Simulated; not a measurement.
# In2Te4Ag2, a composed functional: a self-consistent calculation at fixed positions

Program: an electronic-structure code (development build), plane waves with its own PAW datasets. The cell is disordered. It was generated, and needn't be a real material.

## Input

Lengths are in Å, energies in eV and positions fractional. Keys for the starting density, mixing and convergence are left out.

```yaml
crystal:
  lattice:
    - [6.133487, -1.063353, -1.037057]
    - [-0.486208, 6.973874, 1.22339]
    - [1.183953, 0.659844, 6.270371]
  atoms:
    - { symbol: In, position: [0.649385, 0.192786, 0.711855] }
    - { symbol: In, position: [0.926256, 0.530532, 0.318256] }
    - { symbol: Te, position: [0.528045, 0.452424, 0.010737] }
    - { symbol: Te, position: [0.286376, 0.797983, 0.945213] }
    - { symbol: Te, position: [0.748886, 0.928183, 0.168829] }
    - { symbol: Te, position: [0.410013, 0.533491, 0.480618] }
    - { symbol: Ag, position: [0.305773, 0.016074, 0.339269] }
    - { symbol: Ag, position: [0.86235, 0.831547, 0.672558] }
kpoints:
  mp_grid: { grid: [3, 3, 3], shift: [0.0, 0.5, 0.5] }
magnetization:
  spin_polarized: false
scf:
  occupations: { method: cold, width: 0.2052 }
  lower_state_search: "off"
hamiltonian:
  pseudopotentials: { kind: paw }
  xc: { exchange: { slater: 0.55, rpw86: 0.45 }, correlation: pbe }
basis:
  ecutwfc: 420
```

## Result

- Free energy: -53584.1549 eV per cell, -6698.0194 eV per atom (its zero depends on the PAW datasets)
- Energy extrapolated to zero smearing: -53584.1467 eV per cell
- Valence electrons: 128
- k-points at the start of the run: 14
- Spin: not polarised

Electrons near each atom are the smooth valence density's integral over a sphere (radii in Å: In 1.40, Te 1.40, Ag 1.40). The spheres may overlap, only waves up to 11 Å⁻¹ are summed, and the values aren't ionic charges.

| Atom | Electrons |
|---|---|
| In 1 | 11.30 |
| In 2 | 11.30 |
| Te 3 | 13.92 |
| Te 4 | 13.93 |
| Te 5 | 13.91 |
| Te 6 | 13.91 |
| Ag 7 | 17.77 |
| Ag 8 | 17.80 |

Long-wave Fourier components of the smooth valence density, as its integral over the cell times exp(-iG·r), in electrons:

| h k l | d, Å | Re | Im |
|---|---|---|---|
| 0 1 0 | 6.604 | 8.21 | 23.2 |
| 0 0 1 | 6.183 | -4.52 | -8.66 |
| 1 0 0 | 6.077 | -19.7 | 6.23 |
| 0 1 1 | 5.268 | -1.23 | 3.37 |
| 1 -1 0 | 5.230 | 7.14 | -14.3 |
| 1 0 1 | 4.502 | -21.1 | 2.96 |
| 1 -1 -1 | 4.321 | -3.80 | -1.21 |
| 1 0 -1 | 4.184 | 4.00 | 0.71 |
| 0 1 -1 | 4.012 | 2.22 | 3.55 |
| 1 1 0 | 3.970 | 11.5 | 15.6 |
| 1 -1 1 | 3.730 | -8.24 | 7.06 |
| 1 1 1 | 3.710 | -6.01 | 15.7 |
| 0 2 0 | 3.302 | 23.1 | 15.6 |
| 0 2 1 | 3.301 | -16.2 | -22.5 |

This state isn't known to be the ground state.
